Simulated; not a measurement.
# Cl8B2, a composed functional: a self-consistent calculation at fixed positions

Program: an electronic-structure code (development build), plane waves with its own PAW datasets. The cell is a known structure type with other elements put in, at an estimated volume. It was generated, and needn't be a real material.

## Input

Lengths are in Å, energies in eV and positions fractional. Keys for the starting density, mixing and convergence are left out.

```yaml
crystal:
  lattice:
    - [-3.964083, 3.964083, 3.493895]
    - [3.964083, -3.964083, 3.493895]
    - [3.964083, 3.964083, -3.493895]
  atoms:
    - { symbol: Cl, position: [0.196, 0.916, 0.28] }
    - { symbol: Cl, position: [0.666, 0.886, 0.22] }
    - { symbol: Cl, position: [0.636, 0.916, 0.72] }
    - { symbol: Cl, position: [0.666, 0.446, 0.78] }
    - { symbol: Cl, position: [0.554, 0.334, 0.22] }
    - { symbol: Cl, position: [0.084, 0.804, 0.72] }
    - { symbol: Cl, position: [0.114, 0.334, 0.78] }
    - { symbol: Cl, position: [0.084, 0.364, 0.28] }
    - { symbol: B, position: [0.0, 0.0, 0.0] }
    - { symbol: B, position: [0.75, 0.25, 0.5] }
kpoints:
  mp_grid: { grid: [4, 4, 3], shift: [0.5, 0.5, 0.0] }
magnetization:
  spin_polarized: false
scf:
  occupations: { method: fermi_dirac }
  lower_state_search: "off"
hamiltonian:
  pseudopotentials: { kind: paw }
  xc: { exchange: { slater: 0.51, rpw86: 0.49 }, correlation: pbe }
basis:
  ecutwfc: 420
```

## Result

- Free energy: -8777.8520 eV per cell, -877.7852 eV per atom (its zero depends on the PAW datasets)
- Energy extrapolated to zero smearing: -8777.7004 eV per cell
- Valence electrons: 62
- k-points at the start of the run: 16
- Spin: not polarised

Electrons near each atom are the smooth valence density's integral over a sphere (radii in Å: Cl 1.28, B 1.15). The spheres may overlap, only waves up to 11 Å⁻¹ are summed, and the values aren't ionic charges.

| Atom | Electrons |
|---|---|
| Cl 1 | 5.98 |
| Cl 2 | 5.98 |
| Cl 3 | 5.98 |
| Cl 4 | 5.98 |
| Cl 5 | 5.98 |
| Cl 6 | 5.98 |
| Cl 7 | 5.98 |
| Cl 8 | 5.98 |
| B 9 | 1.94 |
| B 10 | 1.94 |

Long-wave Fourier components of the smooth valence density, as its integral over the cell times exp(-iG·r), in electrons:

| h k l | d, Å | Re | Im |
|---|---|---|---|
| 0 1 0 | 5.242 | 3.19 | -3.19 |
| 0 1 -1 | 5.242 | 3.19 | 3.19 |
| 1 0 0 | 5.242 | 3.19 | 3.19 |
| 1 0 -1 | 5.242 | 3.19 | -3.19 |
| 1 -1 1 | 3.964 | 3.93 | 0.00 |
| 1 -1 -1 | 3.964 | 3.93 | 0.00 |
| 1 -2 0 | 3.162 | -3.14 | 3.14 |
| 0 1 1 | 3.162 | -3.15 | -3.15 |
| 0 1 -2 | 3.162 | -3.15 | 3.15 |
| 1 0 1 | 3.162 | -3.15 | 3.15 |
| 1 0 -2 | 3.162 | -3.15 | -3.15 |
| 1 -2 1 | 3.162 | -3.14 | -3.14 |
| 2 -1 0 | 3.162 | -3.14 | 3.14 |
| 2 -1 -1 | 3.162 | -3.14 | -3.14 |

This state isn't known to be the ground state.
